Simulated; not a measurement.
# CAu3, r2SCAN: a self-consistent calculation at fixed positions

Program: an electronic-structure code (development build), plane waves with its own PAW datasets. The cell is a known structure type with other elements put in, at an estimated volume. It was generated, and needn't be a real material.

## Input

Lengths are in Å, energies in eV and positions fractional. Keys for the starting density, mixing and convergence are left out.

```yaml
crystal:
  lattice:
    - [3.94203, 0.0, 0.0]
    - [0.0, 3.94203, 0.0]
    - [0.0, 0.0, 3.94203]
  atoms:
    - { symbol: C, position: [0.0, 0.0, 0.0] }
    - { symbol: Au, position: [0.0, 0.5, 0.5] }
    - { symbol: Au, position: [0.5, 0.0, 0.5] }
    - { symbol: Au, position: [0.5, 0.5, 0.0] }
kpoints:
  mp_grid: { grid: [5, 5, 5], shift: [0.0, 0.0, 0.0] }
magnetization:
  spin_polarized: false
scf:
  occupations: { method: fermi_dirac }
  lower_state_search: "off"
hamiltonian:
  pseudopotentials: { kind: paw }
  xc: r2scan
basis:
  ecutwfc: 500
```

## Result

- Free energy: -39736.0494 eV per cell, -9934.0124 eV per atom (its zero depends on the PAW datasets)
- Energy extrapolated to zero smearing: -39736.0026 eV per cell
- Valence electrons: 61
- k-points at the start of the run: 10
- Spin: not polarised

Electrons near each atom are the smooth valence density's integral over a sphere (radii in Å: C 1.06, Au 1.40). The spheres may overlap, only waves up to 11 Å⁻¹ are summed, and the values aren't ionic charges.

| Atom | Electrons |
|---|---|
| C 1 | 3.08 |
| Au 2 | 17.92 |
| Au 3 | 17.92 |
| Au 4 | 17.92 |

Long-wave Fourier components of the smooth valence density, as its integral over the cell times exp(-iG·r), in electrons:

| h k l | d, Å | Re | Im |
|---|---|---|---|
| 0 0 1 | 3.942 | -11.4 | 0.00 |
| 0 1 0 | 3.942 | -11.4 | 0.00 |
| 1 0 0 | 3.942 | -11.4 | 0.00 |
| 0 1 1 | 2.787 | -8.96 | 0.00 |
| 0 1 -1 | 2.787 | -8.96 | 0.00 |
| 1 0 1 | 2.787 | -8.96 | 0.00 |
| 1 0 -1 | 2.787 | -8.96 | 0.00 |
| 1 1 0 | 2.787 | -8.96 | 0.00 |
| 1 -1 0 | 2.787 | -8.96 | 0.00 |
| 1 1 1 | 2.276 | 27.3 | 0.00 |
| 1 1 -1 | 2.276 | 27.3 | 0.00 |
| 1 -1 1 | 2.276 | 27.3 | 0.00 |
| 1 -1 -1 | 2.276 | 27.3 | 0.00 |
| 0 0 2 | 1.971 | 21.7 | 0.00 |

This state isn't known to be the ground state.
